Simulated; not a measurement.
# MgCl2O2H4, revPBE: a self-consistent calculation at fixed positions

Program: an electronic-structure code (development build), plane waves with its own PAW datasets. The cell is strained, with displaced atoms. It was generated, and needn't be a real material.

## Input

Lengths are in Å, energies in eV and positions fractional. Keys for the starting density, mixing and convergence are left out.

```yaml
crystal:
  lattice:
    - [3.591021, 4.104352, 0.027356]
    - [3.533452, -4.0546, -0.071287]
    - [0.569365, -0.037757, -3.507044]
  atoms:
    - { symbol: Mg, position: [0.998809, 0.013508, 0.012277] }
    - { symbol: Cl, position: [0.260062, 0.254107, 0.410877] }
    - { symbol: Cl, position: [0.747433, 0.758334, 0.564853] }
    - { symbol: O, position: [0.245741, 0.75861, 0.993009] }
    - { symbol: O, position: [0.769071, 0.234541, 0.000588] }
    - { symbol: H, position: [0.392843, 0.764649, 0.872241] }
    - { symbol: H, position: [0.233987, 0.615225, 0.144275] }
    - { symbol: H, position: [0.609857, 0.231507, 0.129924] }
    - { symbol: H, position: [0.774689, 0.390878, 0.85546] }
kpoints:
  mp_grid: { grid: [4, 4, 5], shift: [0.0, 0.0, 0.0] }
magnetization:
  spin_polarized: false
scf:
  occupations: { method: fermi_dirac }
  lower_state_search: "off"
hamiltonian:
  pseudopotentials: { kind: paw }
  xc: revpbe
basis:
  ecutwfc: 420
```

## Result

- Free energy: -5297.0123 eV per cell, -588.5569 eV per atom (its zero depends on the PAW datasets)
- Energy extrapolated to zero smearing: -5297.0123 eV per cell
- Valence electrons: 40
- k-points at the start of the run: 42
- Spin: not polarised

Electrons near each atom are the smooth valence density's integral over a sphere (radii in Å: Mg 1.40, Cl 1.28, O 0.95, H 0.66). The spheres may overlap, only waves up to 11 Å⁻¹ are summed, and the values aren't ionic charges.

| Atom | Electrons |
|---|---|
| Mg 1 | 9.57 |
| Cl 2 | 6.33 |
| Cl 3 | 6.32 |
| O 4 | 6.24 |
| O 5 | 6.16 |
| H 6 | 1.36 |
| H 7 | 1.35 |
| H 8 | 1.13 |
| H 9 | 1.18 |

Long-wave Fourier components of the smooth valence density, as its integral over the cell times exp(-iG·r), in electrons:

| h k l | d, Å | Re | Im |
|---|---|---|---|
| 1 0 0 | 5.370 | 7.97 | 0.03 |
| 0 1 0 | 5.277 | 8.53 | -0.65 |
| 1 -1 0 | 4.078 | 5.45 | 1.62 |
| 1 1 0 | 3.512 | 10.0 | -0.31 |
| 0 0 1 | 3.503 | 11.2 | -0.98 |
| 0 1 1 | 3.128 | 3.33 | -1.27 |
| 1 0 1 | 3.096 | 4.02 | -0.71 |
| 1 0 -1 | 2.795 | 10.3 | 0.19 |
| 0 1 -1 | 2.746 | 10.3 | -0.32 |
| 1 1 1 | 2.717 | 22.3 | -1.06 |
| 1 -1 -1 | 2.689 | -7.77 | 2.24 |
| 2 0 0 | 2.685 | -8.31 | 1.23 |
| 0 2 0 | 2.638 | -8.18 | -1.08 |
| 1 -1 1 | 2.626 | -7.53 | 0.04 |

This state isn't known to be the ground state.
